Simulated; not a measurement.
# OsO2K2Cl4, r2SCAN: a self-consistent calculation at fixed positions

Program: an electronic-structure code (development build), plane waves with its own PAW datasets. The cell is strained, with displaced atoms. It was generated, and needn't be a real material.

## Input

Lengths are in Å, energies in eV and positions fractional. Keys for the starting density, mixing and convergence are left out.

```yaml
crystal:
  lattice:
    - [-3.501602, 3.503481, 4.362144]
    - [3.484303, -3.52365, 4.364436]
    - [3.471882, 3.49393, -4.378256]
  atoms:
    - { symbol: Os, position: [0.99851, 0.000715, 0.00196] }
    - { symbol: O, position: [0.21477, 0.20465, 0.987132] }
    - { symbol: O, position: [0.79157, 0.788872, 0.003686] }
    - { symbol: K, position: [0.765673, 0.264801, 0.504415] }
    - { symbol: K, position: [0.244769, 0.755217, 0.503648] }
    - { symbol: Cl, position: [0.231434, 0.226306, 0.45723] }
    - { symbol: Cl, position: [0.223493, 0.769223, 0.997298] }
    - { symbol: Cl, position: [0.76897, 0.769383, 0.539513] }
    - { symbol: Cl, position: [0.771378, 0.22628, 0.010015] }
kpoints:
  mp_grid: { grid: [4, 4, 4], shift: [0.5, 0.0, 0.0] }
magnetization:
  spin_polarized: false
scf:
  occupations: { method: fermi_dirac }
  lower_state_search: "off"
hamiltonian:
  pseudopotentials: { kind: paw }
  xc: r2scan
basis:
  ecutwfc: 500
```

## Result

- Free energy: -19960.6427 eV per cell, -2217.8492 eV per atom (its zero depends on the PAW datasets)
- Energy extrapolated to zero smearing: -19960.6389 eV per cell
- Valence electrons: 74
- k-points at the start of the run: 32
- Spin: not polarised

Electrons near each atom are the smooth valence density's integral over a sphere (radii in Å: Os 1.40, O 0.95, K 1.40, Cl 1.28). The spheres may overlap, only waves up to 11 Å⁻¹ are summed, and the values aren't ionic charges.

| Atom | Electrons |
|---|---|
| Os 1 | 15.58 |
| O 2 | 5.52 |
| O 3 | 5.58 |
| K 4 | 7.80 |
| K 5 | 7.80 |
| Cl 6 | 6.37 |
| Cl 7 | 6.36 |
| Cl 8 | 6.35 |
| Cl 9 | 6.36 |

Long-wave Fourier components of the smooth valence density, as the integral over the cell of the density times exp(-iG·r), in electrons:

| h k l | d, Å | Re | Im |
|---|---|---|---|
| 0 1 -1 | 5.471 | 19.1 | 0.12 |
| 1 0 -1 | 5.450 | 17.0 | 0.17 |
| 1 0 0 | 5.447 | 19.6 | 0.04 |
| 0 1 0 | 5.429 | 18.5 | 0.07 |
| 1 -1 0 | 4.954 | 9.96 | -0.87 |
| 0 0 1 | 4.912 | 9.83 | 0.15 |
| 1 1 -1 | 4.363 | 9.74 | 1.95 |
| 1 -1 1 | 3.499 | 14.9 | 0.17 |
| 1 -1 -1 | 3.478 | 14.7 | 0.23 |
| 0 2 -1 | 3.275 | 12.4 | -1.42 |
| 2 0 -1 | 3.274 | 12.1 | -0.07 |
| 1 1 -2 | 3.272 | 12.0 | 0.94 |
| 1 1 0 | 3.252 | 12.3 | -0.85 |
| 1 -2 1 | 2.954 | 8.42 | 0.11 |

This state isn't known to be the ground state.
